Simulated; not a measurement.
# C2H4Cl2F2, PBE: a self-consistent calculation at fixed positions

Program: an electronic-structure code (development build), plane waves with its own PAW datasets. The cell matches entry 2013049 of the Crystallography Open Database, at 1.044 times its volume per atom.

## Input

Lengths are in Å, energies in eV and positions fractional. Keys for the starting density, mixing and convergence are left out.

```yaml
crystal:
  lattice:
    - [6.864677, 0.0, 0.0]
    - [0.0, 4.207196, 0.0]
    - [-1.591019, 0.0, 4.837702]
  atoms:
    - { symbol: C, position: [0.1916, 0.8602, 0.3506] }
    - { symbol: C, position: [0.8084, 0.3602, 0.6494] }
    - { symbol: H, position: [0.15, 0.6089, 0.292] }
    - { symbol: H, position: [0.85, 0.1089, 0.708] }
    - { symbol: H, position: [0.265, 0.894, 0.572] }
    - { symbol: H, position: [0.735, 0.394, 0.428] }
    - { symbol: Cl, position: [0.3661, 0.9939, 0.1699] }
    - { symbol: Cl, position: [0.6339, 0.4939, 0.8301] }
    - { symbol: F, position: [0.014, 0.0425, 0.2628] }
    - { symbol: F, position: [0.986, 0.5425, 0.7372] }
kpoints:
  mp_grid: { grid: [3, 4, 4], shift: [0.5, 0.5, 0.0] }
magnetization:
  spin_polarized: false
scf:
  occupations: { method: fermi_dirac }
  lower_state_search: "off"
hamiltonian:
  pseudopotentials: { kind: paw }
  xc: pbe
basis:
  ecutwfc: 420
```

## Result

- Free energy: -4341.6140 eV per cell, -434.1614 eV per atom (its zero depends on the PAW datasets)
- Energy extrapolated to zero smearing: -4341.6140 eV per cell
- Valence electrons: 40
- k-points at the start of the run: 14
- Spin: not polarised

Electrons near each atom are the smooth valence density's integral over a sphere (radii in Å: C 1.06, H 0.66, Cl 1.28, F 0.96). The spheres may overlap, only waves up to 11 Å⁻¹ are summed, and the values aren't ionic charges.

| Atom | Electrons |
|---|---|
| C 1 | 4.61 |
| C 2 | 4.61 |
| H 3 | 0.85 |
| H 4 | 0.85 |
| H 5 | 0.88 |
| H 6 | 0.88 |
| Cl 7 | 6.31 |
| Cl 8 | 6.31 |
| F 9 | 6.80 |
| F 10 | 6.80 |

Long-wave Fourier components of the smooth valence density, as its integral over the cell times exp(-iG·r), in electrons:

| h k l | d, Å | Re | Im |
|---|---|---|---|
| 1 0 0 | 6.521 | 8.51 | 0.00 |
| 0 0 1 | 4.838 | -1.44 | 0.00 |
| 1 0 -1 | 4.641 | 7.31 | 0.00 |
| 1 1 0 | 3.535 | 5.29 | -10.4 |
| 1 -1 0 | 3.535 | -5.29 | -10.4 |
| 1 0 1 | 3.409 | -15.0 | 0.00 |
| 2 0 0 | 3.260 | 4.82 | 0.00 |
| 2 0 -1 | 3.208 | 1.01 | 0.00 |
| 0 1 1 | 3.175 | 0.72 | -18.1 |
| 0 1 -1 | 3.175 | -0.72 | 18.1 |
| 1 1 -1 | 3.117 | -1.27 | 6.29 |
| 1 -1 -1 | 3.117 | 1.27 | 6.29 |
| 1 1 1 | 2.649 | -3.91 | -6.46 |
| 1 -1 1 | 2.649 | 3.91 | -6.46 |

This state isn't known to be the ground state.
